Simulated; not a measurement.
# Mg2Ge2Ba, r2SCAN: a self-consistent calculation at fixed positions

Program: an electronic-structure code (development build), plane waves with its own PAW datasets. The cell is disordered. It was generated, and needn't be a real material.

## Input

Lengths are in Å, energies in eV and positions fractional. Keys for the starting density, mixing and convergence are left out.

```yaml
crystal:
  lattice:
    - [6.885974, 1.17348, 2.412686]
    - [0.248548, 4.263183, 0.512513]
    - [-0.106685, -0.37821, 4.439301]
  atoms:
    - { symbol: Mg, position: [0.495395, 0.256903, 0.506489] }
    - { symbol: Mg, position: [0.376103, 0.901666, 0.096877] }
    - { symbol: Ge, position: [0.891478, 0.321119, 0.305409] }
    - { symbol: Ge, position: [0.694117, 0.389604, 0.897995] }
    - { symbol: Ba, position: [0.055, 0.766344, 0.755451] }
kpoints:
  mp_grid: { grid: [3, 4, 4], shift: [0.5, 0.5, 0.0] }
magnetization:
  spin_polarized: false
scf:
  occupations: { method: fermi_dirac }
  lower_state_search: "off"
hamiltonian:
  pseudopotentials: { kind: paw }
  xc: r2scan
basis:
  ecutwfc: 500
```

## Result

- Free energy: -18422.9215 eV per cell, -3684.5843 eV per atom (its zero depends on the PAW datasets)
- Energy extrapolated to zero smearing: -18422.8756 eV per cell
- Valence electrons: 58
- k-points at the start of the run: 24
- Spin: not polarised

Electrons near each atom are the smooth valence density's integral over a sphere (radii in Å: Mg 1.40, Ge 1.40, Ba 1.40). The spheres may overlap, only waves up to 11 Å⁻¹ are summed, and the values aren't ionic charges.

| Atom | Electrons |
|---|---|
| Mg 1 | 8.90 |
| Mg 2 | 8.84 |
| Ge 3 | 12.91 |
| Ge 4 | 12.97 |
| Ba 5 | 7.45 |

Long-wave Fourier components of the smooth valence density, as the integral over the cell of the density times exp(-iG·r), in electrons:

| h k l | d, Å | Re | Im |
|---|---|---|---|
| 1 0 0 | 6.847 | -2.64 | 10.9 |
| 0 0 1 | 4.262 | 4.02 | -2.70 |
| 1 0 1 | 4.208 | -3.67 | -0.92 |
| 0 1 0 | 4.161 | -6.76 | -15.4 |
| 1 1 0 | 4.034 | 13.2 | -11.7 |
| 2 0 0 | 3.423 | 5.09 | 8.70 |
| 1 0 -1 | 3.223 | -1.04 | 4.69 |
| 1 -1 0 | 3.215 | -19.9 | -17.4 |
| 2 0 1 | 3.154 | 5.73 | -6.57 |
| 1 1 1 | 3.141 | -8.70 | -8.30 |
| 2 1 0 | 3.046 | 7.91 | 4.97 |
| 0 1 -1 | 3.042 | 5.81 | 12.0 |
| 0 1 1 | 2.916 | -4.59 | 4.95 |
| 1 -1 1 | 2.805 | 5.86 | 6.61 |

This state isn't known to be the ground state.
